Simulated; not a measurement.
# Cl2O8As2Cr4, PBE +U: a self-consistent calculation at fixed positions

Program: an electronic-structure code (development build), plane waves with its own PAW datasets. The cell is a known structure type with other elements put in, at an estimated volume. It was generated, and needn't be a real material.

## Input

Lengths are in Å, energies in eV and positions fractional. Keys for the starting density, mixing and convergence are left out.

```yaml
crystal:
  lattice:
    - [6.896998, 0.0, 0.0]
    - [0.0, 6.609288, 0.0]
    - [-0.096638, 0.0, 4.943243]
  atoms:
    - { symbol: Cl, position: [0.2414, 0.25, 0.8378] }
    - { symbol: Cl, position: [0.7586, 0.75, 0.1622] }
    - { symbol: O, position: [0.4494, 0.75, 0.6683] }
    - { symbol: O, position: [0.5506, 0.25, 0.3317] }
    - { symbol: As, position: [0.2373, 0.75, 0.5088] }
    - { symbol: As, position: [0.7627, 0.25, 0.4912] }
    - { symbol: O, position: [0.0641, 0.75, 0.7567] }
    - { symbol: O, position: [0.9359, 0.25, 0.2433] }
    - { symbol: O, position: [0.1987, 0.5448, 0.3086] }
    - { symbol: O, position: [0.8013, 0.0448, 0.6914] }
    - { symbol: O, position: [0.8013, 0.4552, 0.6914] }
    - { symbol: O, position: [0.1987, 0.9552, 0.3086] }
    - { symbol: Cr, position: [0.0, 0.0, 0.0], spin: 3.0 }
    - { symbol: Cr, position: [0.0, 0.5, 0.0], spin: 3.0 }
    - { symbol: Cr, position: [0.2736, 0.25, 0.3535], spin: -3.0 }
    - { symbol: Cr, position: [0.7264, 0.75, 0.6465], spin: -3.0 }
kpoints:
  mp_grid: { grid: [3, 3, 4], shift: [0.0, 0.0, 0.5] }
magnetization:
  spin_polarized: true
scf:
  occupations: { method: fermi_dirac }
hamiltonian:
  pseudopotentials: { kind: paw }
  xc: pbe
  hubbard:
    sites: [{ species: Cr, l: d, u_eff: 2.42 }]
    projectors: all-electron-ortho-atomic
basis:
  ecutwfc: 420
```

## Result

- Free energy: -29916.9604 eV per cell, -1869.8100 eV per atom (its zero depends on the PAW datasets)
- Energy extrapolated to zero smearing: -29916.9504 eV per cell
- Valence electrons: 148
- k-points at the start of the run: 12
- Spin: collinear
- Total spin moment of the cell: about 0.0 μB

Electrons near each atom are the smooth valence density's integral over a sphere (radii in Å: Cl 1.28, O 0.95, As 1.40, Cr 1.40). The spheres may overlap, only waves up to 11 Å⁻¹ are summed, and the values aren't ionic charges. The spin moments are the program's own, from other spheres that don't overlap.

| Atom | Electrons | Spin moment, μB |
|---|---|---|
| Cl 1 | 6.39 | 0.02 |
| Cl 2 | 6.39 | 0.02 |
| O 3 | 5.84 | -0.01 |
| O 4 | 5.84 | -0.01 |
| As 5 | 16.76 | -0.01 |
| As 6 | 16.76 | -0.01 |
| O 7 | 5.82 | -0.01 |
| O 8 | 5.82 | -0.01 |
| O 9 | 5.85 | 0.00 |
| O 10 | 5.85 | 0.00 |
| O 11 | 5.85 | 0.00 |
| O 12 | 5.85 | 0.00 |
| Cr 13 | 13.41 | 3.07 |
| Cr 14 | 13.41 | 3.07 |
| Cr 15 | 13.51 | -2.91 |
| Cr 16 | 13.51 | -2.91 |

Long-wave Fourier components of the smooth valence density, as its integral over the cell times exp(-iG·r), in electrons:

| h k l | d, Å | Re | Im |
|---|---|---|---|
| 1 0 0 | 6.896 | 31.1 | 0.00 |
| 0 0 1 | 4.943 | -22.3 | 0.00 |
| 1 1 0 | 4.771 | 4.00 | 0.00 |
| 1 -1 0 | 4.771 | -4.00 | 0.00 |
| 1 0 -1 | 4.055 | 44.0 | 0.00 |
| 1 0 1 | 3.981 | 5.89 | 0.00 |
| 0 1 1 | 3.958 | -24.2 | 0.00 |
| 0 1 -1 | 3.958 | 24.2 | 0.00 |
| 1 1 -1 | 3.457 | -20.0 | 0.00 |
| 1 -1 -1 | 3.457 | 20.0 | 0.00 |
| 2 0 0 | 3.448 | -29.1 | 0.00 |
| 1 1 1 | 3.410 | -12.9 | 0.00 |
| 1 -1 1 | 3.410 | 12.9 | 0.00 |
| 0 2 0 | 3.305 | -31.6 | 0.00 |

This state isn't known to be the ground state.
